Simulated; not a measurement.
# AuAgCs2Br6, r2SCAN: a self-consistent calculation at fixed positions

Program: an electronic-structure code (development build), plane waves with its own PAW datasets. The cell is a known structure type with other elements put in, then strained and with its atoms displaced. It was generated, and needn't be a real material.

## Input

Lengths are in Å, energies in eV and positions fractional. Keys for the starting density, mixing and convergence are left out.

```yaml
crystal:
  lattice:
    - [0.063626, 7.553468, 0.000582]
    - [7.568768, 0.063626, 0.01223]
    - [3.807075, 3.808113, -5.599112]
  atoms:
    - { symbol: Au, position: [0.956728, 0.966645, 0.043822] }
    - { symbol: Ag, position: [0.51392, 0.529389, 0.959728] }
    - { symbol: Cs, position: [0.75918, 0.228905, 0.490957] }
    - { symbol: Cs, position: [0.233623, 0.787283, 0.47992] }
    - { symbol: Br, position: [0.290099, 0.305508, 0.384457] }
    - { symbol: Br, position: [0.694264, 0.714901, 0.535597] }
    - { symbol: Br, position: [0.204611, 0.227874, 0.967385] }
    - { symbol: Br, position: [0.233426, 0.754634, 0.011198] }
    - { symbol: Br, position: [0.815845, 0.767155, 0.014343] }
    - { symbol: Br, position: [0.78632, 0.228472, 0.002493] }
kpoints:
  mp_grid: { grid: [3, 3, 3], shift: [0.0, 0.0, 0.0] }
magnetization:
  spin_polarized: false
scf:
  occupations: { method: methfessel_paxton, width: 0.0254 }
  lower_state_search: "off"
hamiltonian:
  pseudopotentials: { kind: paw }
  xc: r2scan
basis:
  ecutwfc: 500
```

## Result

- Free energy: -48903.9011 eV per cell, -4890.3901 eV per atom (its zero depends on the PAW datasets)
- Energy extrapolated to zero smearing: -48903.9011 eV per cell
- Valence electrons: 98
- k-points at the start of the run: 14
- Spin: not polarised

Electrons near each atom are the smooth valence density's integral over a sphere (radii in Å: Au 1.40, Ag 1.40, Cs 1.40, Br 1.40). The spheres may overlap, only waves up to 11 Å⁻¹ are summed, and the values aren't ionic charges.

| Atom | Electrons |
|---|---|
| Au 1 | 18.50 |
| Ag 2 | 18.14 |
| Cs 3 | 6.68 |
| Cs 4 | 6.68 |
| Br 5 | 6.18 |
| Br 6 | 6.22 |
| Br 7 | 6.22 |
| Br 8 | 6.11 |
| Br 9 | 6.84 |
| Br 10 | 6.24 |

Long-wave Fourier components of the smooth valence density, as its integral over the cell times exp(-iG·r), in electrons:

| h k l | d, Å | Re | Im |
|---|---|---|---|
| 0 1 0 | 6.282 | 1.12 | 6.68 |
| 1 0 0 | 6.264 | 2.54 | 5.33 |
| 1 0 1 | 6.263 | 3.50 | -3.84 |
| 0 1 1 | 6.263 | -0.15 | -2.47 |
| 0 0 1 | 5.606 | 31.4 | -3.70 |
| 1 1 1 | 5.391 | 32.3 | 4.07 |
| 1 -1 0 | 5.301 | 31.3 | 3.30 |
| 1 1 0 | 3.890 | 29.1 | 2.65 |
| 1 1 2 | 3.881 | 32.2 | -0.97 |
| 1 -1 1 | 3.856 | 28.3 | 1.93 |
| 1 -1 -1 | 3.848 | 29.0 | 2.63 |
| 0 2 1 | 3.784 | 28.8 | 0.03 |
| 2 0 1 | 3.776 | 30.7 | 10.3 |
| 0 1 -1 | 3.355 | 2.25 | 10.4 |

This state isn't known to be the ground state.
